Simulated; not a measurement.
# Nb2O12Ba3Tb2, LDA +U: a self-consistent calculation at fixed positions

Program: an electronic-structure code (development build), plane waves with its own PAW datasets. The cell is a crystal's, with a point defect. It was generated, and needn't be a real material.

## Input

Lengths are in Å, energies in eV and positions fractional. Keys for the starting density, mixing and convergence are left out.

```yaml
crystal:
  lattice:
    - [-2.808633, 8.854899, 4.589767]
    - [5.894931, 0.131717, -0.082893]
    - [3.072068, 3.022557, -4.554022]
  atoms:
    - { symbol: Nb, position: [0.242564, 0.492656, 0.242067], spin: 1.0 }
    - { symbol: Nb, position: [0.752151, 0.510594, 0.722461], spin: 1.0 }
    - { symbol: O, position: [0.159207, 0.263231, 0.134911] }
    - { symbol: O, position: [0.644746, 0.251985, 0.6383] }
    - { symbol: O, position: [0.11862, 0.712315, 0.10821] }
    - { symbol: O, position: [0.610943, 0.699328, 0.602979] }
    - { symbol: O, position: [0.350033, 0.760271, 0.349252] }
    - { symbol: O, position: [0.854609, 0.775899, 0.84262] }
    - { symbol: O, position: [0.37841, 0.313215, 0.367062] }
    - { symbol: O, position: [0.871827, 0.298463, 0.878994] }
    - { symbol: Ba, position: [0.374748, 0.259999, 0.875411] }
    - { symbol: Ba, position: [0.873173, 0.254698, 0.367593] }
    - { symbol: Ba, position: [0.121987, 0.753478, 0.616438] }
    - { symbol: O, position: [0.131411, 0.267379, 0.599905] }
    - { symbol: O, position: [0.632472, 0.26689, 0.093366] }
    - { symbol: O, position: [0.366683, 0.749599, 0.894389] }
    - { symbol: O, position: [0.862465, 0.716435, 0.397897] }
    - { symbol: Tb, position: [0.99043, 0.006251, 0.996112], spin: 6.0 }
    - { symbol: Tb, position: [0.502279, 0.004543, 0.483136], spin: 6.0 }
kpoints:
  mp_grid: { grid: [2, 4, 4], shift: [0.0, 0.0, 0.5] }
magnetization:
  spin_polarized: true
scf:
  occupations: { method: fermi_dirac }
hamiltonian:
  pseudopotentials: { kind: paw }
  xc: lda
  hubbard:
    projectors: all-electron-ortho-atomic
    sites: [{ species: Tb, l: f, u_eff: 4.35 }]
total_charge: 1
basis:
  ecutwfc: 420
```

## Result

- Free energy: -52382.5815 eV per cell, -2756.9780 eV per atom (its zero depends on the PAW datasets)
- Energy extrapolated to zero smearing: -52382.4143 eV per cell
- Valence electrons: 165
- k-points at the start of the run: 16
- Spin: collinear
- Total spin moment of the cell: about 14.7 μB

Electrons near each atom are the smooth valence density's integral over a sphere (radii in Å: Nb 1.40, O 0.95, Ba 1.40, Tb 1.40). The spheres may overlap, only waves up to 11 Å⁻¹ are summed, and the values aren't ionic charges. The spin moments are the program's own, from other spheres that don't overlap.

| Atom | Electrons | Spin moment, μB |
|---|---|---|
| Nb 1 | 12.29 | -0.01 |
| Nb 2 | 12.06 | -0.02 |
| O 3 | 5.73 | 0.03 |
| O 4 | 5.58 | 0.27 |
| O 5 | 5.68 | 0.06 |
| O 6 | 5.62 | 0.25 |
| O 7 | 5.57 | 0.24 |
| O 8 | 5.57 | 0.17 |
| O 9 | 5.64 | 0.18 |
| O 10 | 5.72 | 0.06 |
| Ba 11 | 7.30 | 0.00 |
| Ba 12 | 7.31 | 0.00 |
| Ba 13 | 7.31 | 0.00 |
| O 14 | 5.57 | 0.06 |
| O 15 | 5.44 | 0.55 |
| O 16 | 5.50 | 0.31 |
| O 17 | 5.62 | 0.05 |
| Tb 18 | 16.81 | 5.90 |
| Tb 19 | 16.71 | 6.09 |

Long-wave Fourier components of the smooth valence density, as its integral over the cell times exp(-iG·r), in electrons:

| h k l | d, Å | Re | Im |
|---|---|---|---|
| 1 0 0 | 9.953 | 6.21 | -5.02 |
| 0 0 1 | 5.359 | -5.66 | 2.90 |
| 0 1 1 | 5.180 | -2.87 | -5.61 |
| 1 -1 -1 | 4.997 | 3.18 | -4.96 |
| 2 0 0 | 4.976 | 3.22 | 7.38 |
| 1 -1 0 | 4.948 | -3.89 | -3.45 |
| 1 0 1 | 4.946 | 4.40 | -6.16 |
| 0 1 0 | 4.874 | 2.07 | -6.78 |
| 1 0 -1 | 4.520 | 51.4 | -4.58 |
| 1 1 1 | 4.277 | 49.2 | 6.28 |
| 2 -1 0 | 4.090 | 49.0 | 1.48 |
| 2 -1 -1 | 3.983 | 2.98 | 6.06 |
| 1 1 0 | 3.967 | 2.80 | 4.75 |
| 2 0 1 | 3.859 | 2.68 | 6.17 |

A later search on this cell and these settings reached a lower state, so the state above isn't the ground state. An open f shell has many self-consistent states, and a run often ends in a higher one.
